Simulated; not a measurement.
# S8Ga4Ag4, PBE: a self-consistent calculation at fixed positions

Program: an electronic-structure code (development build), plane waves with its own PAW datasets. The cell is a slab in vacuum. It was generated, and needn't be a real material.

## Input

Lengths are in Å, energies in eV and positions fractional. Keys for the starting density, mixing and convergence are left out.

```yaml
crystal:
  lattice:
    - [6.163891, 0.0, 0.0]
    - [2.561284, -5.015273, 0.0]
    - [0.0, 0.0, 26.19851449]
  atoms:
    - { symbol: S, position: [0.177242, 0.469697, 0.4621701] }
    - { symbol: S, position: [0.671265, 0.279574, 0.64493063] }
    - { symbol: S, position: [0.483637, 0.904152, 0.39812705] }
    - { symbol: S, position: [0.025669, 0.653232, 0.59532541] }
    - { symbol: Ga, position: [0.253556, 0.277272, 0.38402895] }
    - { symbol: Ga, position: [0.710755, 0.023275, 0.57652606] }
    - { symbol: Ga, position: [0.560055, 0.576249, 0.34888335] }
    - { symbol: Ga, position: [0.100159, 0.341571, 0.53629994] }
    - { symbol: S, position: [0.891101, 0.215538, 0.37099197] }
    - { symbol: S, position: [0.394789, 0.984299, 0.55331191] }
    - { symbol: S, position: [0.245029, 0.506097, 0.32444588] }
    - { symbol: S, position: [0.752377, 0.288917, 0.51519353] }
    - { symbol: Ag, position: [0.455909, 0.719173, 0.47463657] }
    - { symbol: Ag, position: [0.967064, 0.437162, 0.67555412] }
    - { symbol: Ag, position: [0.8523, 0.905919, 0.44422933] }
    - { symbol: Ag, position: [0.364785, 0.696046, 0.63804821] }
kpoints:
  mp_grid: { grid: [4, 4, 1], shift: [0.0, 0.0, 0.0] }
magnetization:
  spin_polarized: false
scf:
  occupations: { method: fermi_dirac }
  lower_state_search: "off"
hamiltonian:
  pseudopotentials: { kind: paw }
  xc: pbe
efield:
  axis: 3
  dipole_correction: true
  amplitude: -0.043
basis:
  ecutwfc: 420
```

## Result

- Free energy: -52712.6517 eV per cell, -3294.5407 eV per atom (its zero depends on the PAW datasets)
- Energy extrapolated to zero smearing: -52712.6481 eV per cell
- Valence electrons: 176
- k-points at the start of the run: 10
- Spin: not polarised

Electrons near each atom are the smooth valence density's integral over a sphere (radii in Å: S 1.32, Ga 1.40, Ag 1.40). The spheres may overlap, only waves up to 11 Å⁻¹ are summed, and the values aren't ionic charges.

| Atom | Electrons |
|---|---|
| S 1 | 5.55 |
| S 2 | 5.47 |
| S 3 | 5.90 |
| S 4 | 5.57 |
| Ga 5 | 13.01 |
| Ga 6 | 12.64 |
| Ga 7 | 12.37 |
| Ga 8 | 12.69 |
| S 9 | 5.35 |
| S 10 | 5.69 |
| S 11 | 5.53 |
| S 12 | 5.41 |
| Ag 13 | 18.18 |
| Ag 14 | 17.91 |
| Ag 15 | 18.06 |
| Ag 16 | 18.11 |

Long-wave Fourier components of the smooth valence density, as its integral over the cell times exp(-iG·r), in electrons:

| h k l | d, Å | Re | Im |
|---|---|---|---|
| 0 0 1 | 26.198 | -136 | 7.57 |
| 0 0 2 | 13.099 | 47.6 | -3.95 |
| 0 0 3 | 8.733 | 21.4 | -8.95 |
| 0 0 4 | 6.550 | -32.5 | 18.2 |
| 1 0 0 | 5.489 | -5.06 | -4.19 |
| 1 0 1 | 5.373 | 2.81 | 15.4 |
| 1 0 -1 | 5.373 | 9.25 | -11.7 |
| 0 0 5 | 5.240 | 2.84 | -14.7 |
| 1 0 2 | 5.063 | -3.31 | -8.70 |
| 1 0 -2 | 5.063 | -7.84 | 15.2 |
| 0 1 0 | 5.015 | -20.9 | 9.71 |
| 1 1 0 | 5.006 | -4.04 | -8.83 |
| 0 1 1 | 4.926 | 5.32 | -17.2 |
| 0 1 -1 | 4.926 | 6.88 | -2.86 |

This state isn't known to be the ground state.
